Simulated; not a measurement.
# S2CrCu, PBEsol +U: a self-consistent calculation at fixed positions

Program: an electronic-structure code (development build), plane waves with its own PAW datasets. The cell matches entry 1537383 of the Crystallography Open Database, at 0.988 times its volume per atom.

## Input

Lengths are in Å, energies in eV and positions fractional. Keys for the starting density, mixing and convergence are left out.

```yaml
crystal:
  lattice:
    - [1.73875706, 1.0038683, 6.26390715]
    - [-1.73875706, 1.0038683, 6.26390715]
    - [0.0, -2.00774656, 6.26390715]
  atoms:
    - { symbol: S, position: [0.26, 0.26, 0.26] }
    - { symbol: Cr, position: [0.86, 0.86, 0.86] }
    - { symbol: S, position: [0.13, 0.13, 0.13] }
    - { symbol: Cu, position: [0.0, 0.0, 0.0] }
kpoints:
  mp_grid: { grid: [6, 6, 6], shift: [0.0, 0.0, 0.0] }
magnetization:
  spin_polarized: true
scf:
  occupations: { method: fermi_dirac }
hamiltonian:
  pseudopotentials: { kind: paw }
  xc: pbesol
  hubbard:
    projectors: all-electron-ortho-atomic
    sites:
      - { species: Cr, l: d, u_eff: 5.54 }
      - { species: Cu, l: d, u_eff: 3.91 }
      - { species: S, l: p, u_eff: 0.0 }
    v: [{ species: [Cr, S], l: [d, p], v: 1.51, r_cut: 2.801 }]
basis:
  ecutwfc: 420
```

## Result

- Free energy: -11705.7161 eV per cell, -2926.4290 eV per atom (its zero depends on the PAW datasets)
- Energy extrapolated to zero smearing: -11705.7088 eV per cell
- Valence electrons: 45
- k-points at the start of the run: 32
- Spin: collinear
- Total spin moment of the cell: about 3.0 μB

Electrons near each atom are the smooth valence density's integral over a sphere (radii in Å: S 1.32, Cr 1.40, Cu 1.40). The spheres may overlap, only waves up to 11 Å⁻¹ are summed, and the values aren't ionic charges. The spin moments are the program's own, from other spheres that don't overlap.

| Atom | Electrons | Spin moment, μB |
|---|---|---|
| S 1 | 5.65 | -0.12 |
| Cr 2 | 13.77 | 2.91 |
| S 3 | 5.53 | -0.19 |
| Cu 4 | 18.46 | -0.02 |

Long-wave Fourier components of the smooth valence density, as its integral over the cell times exp(-iG·r), in electrons:

| h k l | d, Å | Re | Im |
|---|---|---|---|
| 1 1 1 | 6.264 | 3.85 | 7.70 |
| 2 2 2 | 3.132 | 18.0 | -4.35 |
| 0 0 1 | 2.974 | 22.1 | 2.75 |
| 0 1 0 | 2.974 | 22.1 | 2.75 |
| 1 0 0 | 2.974 | 22.1 | 2.75 |
| 1 0 1 | 2.868 | 10.0 | 6.87 |
| 0 1 1 | 2.868 | 10.0 | 6.87 |
| 1 1 0 | 2.868 | 10.0 | 6.87 |
| 1 1 2 | 2.535 | 5.63 | -3.25 |
| 2 1 1 | 2.535 | 5.63 | -3.25 |
| 1 2 1 | 2.535 | 5.63 | -3.25 |
| 1 2 2 | 2.350 | 9.10 | -7.62 |
| 2 1 2 | 2.350 | 9.10 | -7.62 |
| 2 2 1 | 2.350 | 9.10 | -7.62 |

This state isn't known to be the ground state.
